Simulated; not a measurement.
# Sb4W2, a composed functional: a self-consistent calculation at fixed positions

Program: an electronic-structure code (development build), plane waves with its own PAW datasets. The cell is a known structure type with other elements put in, at an estimated volume. It was generated, and needn't be a real material.

## Input

Lengths are in Å, energies in eV and positions fractional. Keys for the starting density, mixing and convergence are left out.

```yaml
crystal:
  lattice:
    - [3.533008, 0.0, 0.0]
    - [1.766504, -6.228952, 0.0]
    - [0.0, 0.0, -5.551631]
  atoms:
    - { symbol: Sb, position: [0.4299, 0.1402, 0.8833] }
    - { symbol: Sb, position: [0.5701, 0.8598, 0.3833] }
    - { symbol: Sb, position: [0.298, 0.404, 0.1997] }
    - { symbol: Sb, position: [0.702, 0.596, 0.6997] }
    - { symbol: W, position: [0.09314, 0.81372, 0.0] }
    - { symbol: W, position: [0.90686, 0.18628, 0.5] }
kpoints:
  mp_grid: { grid: [4, 2, 2], shift: [0, 0, 0] }
magnetization:
  spin_polarized: false
scf:
  occupations: { method: cold, width: 0.017 }
hamiltonian:
  pseudopotentials: { kind: paw }
  xc: { exchange: pbe, correlation: pbe, exx: { coeff: 0.415 } }
basis:
  ecutwfc: 420
```

## Result

The hybrid ran on the mesh above. Its free energy and density were then corrected to a 5×3×3 mesh, by adding the change that a PBE run showed between the two meshes.

- Free energy: -46722.2972 eV per cell, -7787.0495 eV per atom (its zero depends on the PAW datasets)
- Valence electrons: 88
- k-points at the start of the run: 12
- Spin: not polarised

Electrons near each atom are the smooth valence density's integral over a sphere (radii in Å: Sb 1.40, W 1.40). The spheres may overlap, only waves up to 11 Å⁻¹ are summed, and the values aren't ionic charges.

| Atom | Electrons |
|---|---|
| Sb 1 | 13.51 |
| Sb 2 | 13.51 |
| Sb 3 | 13.45 |
| Sb 4 | 13.45 |
| W 5 | 12.42 |
| W 6 | 12.42 |

Long-wave Fourier components of the smooth valence density, as its integral over the cell times exp(-iG·r), in electrons:

| h k l | d, Å | Re | Im |
|---|---|---|---|
| 0 1 0 | 6.229 | 4.40 | 0.00 |
| 0 1 1 | 4.144 | -0.55 | 1.49 |
| 0 1 -1 | 4.144 | 0.55 | 1.49 |
| 1 0 0 | 3.399 | -9.41 | 0.00 |
| 1 1 0 | 3.399 | -9.42 | 0.00 |
| 0 2 0 | 3.115 | -7.55 | 0.00 |
| 1 0 1 | 2.899 | -10.7 | -18.4 |
| 1 0 -1 | 2.899 | 10.7 | -18.4 |
| 1 1 1 | 2.899 | 10.7 | 18.4 |
| 1 1 -1 | 2.899 | -10.7 | 18.4 |
| 0 0 2 | 2.776 | 1.50 | 6.60 |
| 0 2 1 | 2.716 | 25.1 | 1.86 |
| 0 2 -1 | 2.716 | -25.1 | 1.86 |
| 1 2 0 | 2.691 | 6.40 | 0.00 |

This state isn't known to be the ground state.
